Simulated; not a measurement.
# AgCdS4Al2, r2SCAN: a self-consistent calculation at fixed positions

Program: an electronic-structure code (development build), plane waves with its own PAW datasets. The cell is a crystal's, with a point defect. It was generated, and needn't be a real material.

## Input

Lengths are in Å, energies in eV and positions fractional. Keys for the starting density, mixing and convergence are left out.

```yaml
crystal:
  lattice:
    - [-0.115798, 5.832488, -0.028423]
    - [5.71137, -0.115798, -0.01379]
    - [2.810231, 2.883995, -5.290867]
  atoms:
    - { symbol: Ag, position: [0.006924, 0.005321, 0.002601] }
    - { symbol: Cd, position: [0.753704, 0.251311, 0.497346] }
    - { symbol: S, position: [0.381419, 0.397107, 0.745257] }
    - { symbol: S, position: [0.605346, 0.129117, 0.245732] }
    - { symbol: S, position: [0.871552, 0.859911, 0.76024] }
    - { symbol: S, position: [0.155264, 0.620559, 0.258309] }
    - { symbol: Al, position: [0.501969, 0.504935, 0.002989] }
    - { symbol: Al, position: [0.237407, 0.754135, 0.501373] }
kpoints:
  mp_grid: { grid: [4, 4, 4], shift: [0.5, 0.0, 0.5] }
magnetization:
  spin_polarized: false
scf:
  occupations: { method: fermi_dirac }
  lower_state_search: "off"
hamiltonian:
  pseudopotentials: { kind: paw }
  xc: r2scan
total_charge: -1
basis:
  ecutwfc: 500
```

## Result

- Free energy: -20572.4126 eV per cell, -2571.5516 eV per atom (its zero depends on the PAW datasets)
- Energy extrapolated to zero smearing: -20572.3441 eV per cell
- Valence electrons: 70
- k-points at the start of the run: 32
- Spin: not polarised

Electrons near each atom are the smooth valence density's integral over a sphere (radii in Å: Ag 1.40, Cd 1.40, S 1.32, Al 1.40). The spheres may overlap, only waves up to 11 Å⁻¹ are summed, and the values aren't ionic charges.

| Atom | Electrons |
|---|---|
| Ag 1 | 18.19 |
| Cd 2 | 18.92 |
| S 3 | 5.50 |
| S 4 | 5.51 |
| S 5 | 5.53 |
| S 6 | 5.56 |
| Al 7 | 2.25 |
| Al 8 | 2.27 |

Long-wave Fourier components of the smooth valence density, as its integral over the cell times exp(-iG·r), in electrons:

| h k l | d, Å | Re | Im |
|---|---|---|---|
| 0 0 1 | 5.269 | -0.78 | -0.56 |
| 1 0 1 | 5.122 | 13.4 | -15.0 |
| 1 0 0 | 5.079 | 13.9 | 14.0 |
| 0 1 1 | 5.030 | 14.1 | 14.2 |
| 0 1 0 | 5.008 | 13.6 | -15.4 |
| 1 -1 0 | 4.162 | -0.72 | 0.35 |
| 1 1 1 | 3.999 | -0.98 | -1.25 |
| 1 -1 1 | 3.272 | 29.1 | 11.6 |
| 1 -1 -1 | 3.261 | 28.8 | -12.2 |
| 1 1 2 | 3.201 | 27.6 | -13.1 |
| 1 1 0 | 3.170 | 28.5 | 10.1 |
| 1 0 2 | 3.022 | 12.9 | 13.2 |
| 0 1 2 | 2.999 | 12.5 | -14.1 |
| 1 0 -1 | 2.996 | 12.4 | -13.5 |

This state isn't known to be the ground state.
